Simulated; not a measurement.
# Li2IrY2, PBE: a self-consistent calculation at fixed positions

Program: an electronic-structure code (development build), plane waves with its own PAW datasets. The cell is a known structure type with other elements put in, at an estimated volume. It was generated, and needn't be a real material.

## Input

Lengths are in Å, energies in eV and positions fractional. Keys for the starting density, mixing and convergence are left out.

```yaml
crystal:
  lattice:
    - [0.0, 3.757543, 0.0]
    - [3.757543, 0.0, 0.0]
    - [1.878772, 1.878772, -6.738023]
  atoms:
    - { symbol: Li, position: [0.1677, 0.1677, 0.6646] }
    - { symbol: Li, position: [0.8323, 0.8323, 0.3354] }
    - { symbol: Ir, position: [0.0, 0.0, 0.0] }
    - { symbol: "Y", position: [0.3548, 0.3548, 0.2904] }
    - { symbol: "Y", position: [0.6452, 0.6452, 0.7096] }
kpoints:
  mp_grid: { grid: [5, 5, 3], shift: [0.0, 0.0, 0.0] }
magnetization:
  spin_polarized: false
scf:
  occupations: { method: fermi_dirac }
  lower_state_search: "off"
hamiltonian:
  pseudopotentials: { kind: paw }
  xc: pbe
basis:
  ecutwfc: 420
```

## Result

- Free energy: -20039.7476 eV per cell, -4007.9495 eV per atom (its zero depends on the PAW datasets)
- Energy extrapolated to zero smearing: -20039.6908 eV per cell
- Valence electrons: 45
- k-points at the start of the run: 24
- Spin: not polarised

Electrons near each atom are the smooth valence density's integral over a sphere (radii in Å: Li 1.40, Ir 1.40, Y 1.40). The spheres may overlap, only waves up to 11 Å⁻¹ are summed, and the values aren't ionic charges.

| Atom | Electrons |
|---|---|
| Li 1 | 3.48 |
| Li 2 | 3.48 |
| Ir 3 | 15.77 |
| Y 4 | 8.91 |
| Y 5 | 8.91 |

Long-wave Fourier components of the smooth valence density, as its integral over the cell times exp(-iG·r), in electrons:

| h k l | d, Å | Re | Im |
|---|---|---|---|
| 0 0 1 | 6.738 | 7.90 | 0.00 |
| 0 1 0 | 3.619 | 6.03 | 0.00 |
| 1 0 0 | 3.619 | 6.03 | 0.00 |
| 0 1 1 | 3.619 | 6.03 | 0.00 |
| 1 0 1 | 3.619 | 6.03 | 0.00 |
| 0 0 2 | 3.369 | -1.02 | 0.00 |
| 0 1 -1 | 2.882 | 15.1 | 0.00 |
| 1 0 -1 | 2.882 | 15.1 | 0.00 |
| 0 1 2 | 2.882 | 15.1 | 0.00 |
| 1 0 2 | 2.882 | 15.1 | 0.00 |
| 1 1 1 | 2.657 | 20.9 | 0.00 |
| 1 -1 0 | 2.657 | 20.9 | 0.00 |
| 1 1 0 | 2.472 | 4.31 | 0.00 |
| 1 1 2 | 2.472 | 4.31 | 0.00 |

This state isn't known to be the ground state.
